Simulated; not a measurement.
# O4Zr2, PBE: a self-consistent calculation at fixed positions

Program: an electronic-structure code (development build), plane waves with its own PAW datasets. The cell is strained, with displaced atoms. It was generated, and needn't be a real material.

## Input

Lengths are in Å, energies in eV and positions fractional. Keys for the starting density, mixing and convergence are left out.

```yaml
crystal:
  lattice:
    - [3.57985293, 0.03602812, -0.03297953]
    - [0.03602812, 3.5288221, -0.00670398]
    - [-0.04758119, -0.00967216, 5.13514907]
  atoms:
    - { symbol: O, position: [0.01304351, 0.53370615, 0.06506721] }
    - { symbol: O, position: [0.00954551, 0.50407501, 0.55439121] }
    - { symbol: O, position: [0.52584596, 0.0320071, 0.4491954] }
    - { symbol: O, position: [0.51547713, 0.01865461, 0.97580641] }
    - { symbol: Zr, position: [0.04118388, 0.98645874, 0.9944511] }
    - { symbol: Zr, position: [0.50198032, 0.51247229, 0.48340283] }
kpoints:
  mp_grid: { grid: [5, 5, 4], shift: [0.0, 0.0, 0.0] }
magnetization:
  spin_polarized: false
scf:
  occupations: { method: fermi_dirac }
  lower_state_search: "off"
hamiltonian:
  pseudopotentials: { kind: paw }
  xc: pbe
basis:
  ecutwfc: 420
```

## Result

- Free energy: -10636.2904 eV per cell, -1772.7151 eV per atom (its zero depends on the PAW datasets)
- Energy extrapolated to zero smearing: -10636.2904 eV per cell
- Valence electrons: 48
- k-points at the start of the run: 51
- Spin: not polarised

Electrons near each atom are the smooth valence density's integral over a sphere (radii in Å: O 0.95, Zr 1.40). The spheres may overlap, only waves up to 11 Å⁻¹ are summed, and the values aren't ionic charges.

| Atom | Electrons |
|---|---|
| O 1 | 6.11 |
| O 2 | 6.00 |
| O 3 | 6.11 |
| O 4 | 6.08 |
| Zr 5 | 12.47 |
| Zr 6 | 12.18 |

Long-wave Fourier components of the smooth valence density, as its integral over the cell times exp(-iG·r), in electrons:

| h k l | d, Å | Re | Im |
|---|---|---|---|
| 0 0 1 | 5.135 | 0.14 | -1.86 |
| 1 0 0 | 3.579 | -0.17 | -1.15 |
| 0 1 0 | 3.528 | 0.02 | 0.73 |
| 1 0 -1 | 2.962 | 11.0 | -3.19 |
| 0 1 -1 | 2.913 | 11.7 | 0.79 |
| 1 0 1 | 2.911 | 11.2 | -0.65 |
| 0 1 1 | 2.903 | 12.1 | 1.48 |
| 0 0 2 | 2.567 | 23.4 | -0.48 |
| 1 1 0 | 2.538 | -6.17 | 2.58 |
| 1 -1 0 | 2.487 | -6.83 | -1.90 |
| 1 1 -1 | 2.290 | -0.70 | -0.55 |
| 1 1 1 | 2.261 | 0.52 | 0.27 |
| 1 -1 -1 | 2.248 | -0.03 | -2.61 |
| 1 -1 1 | 2.230 | -0.40 | -1.58 |

This state isn't known to be the ground state.
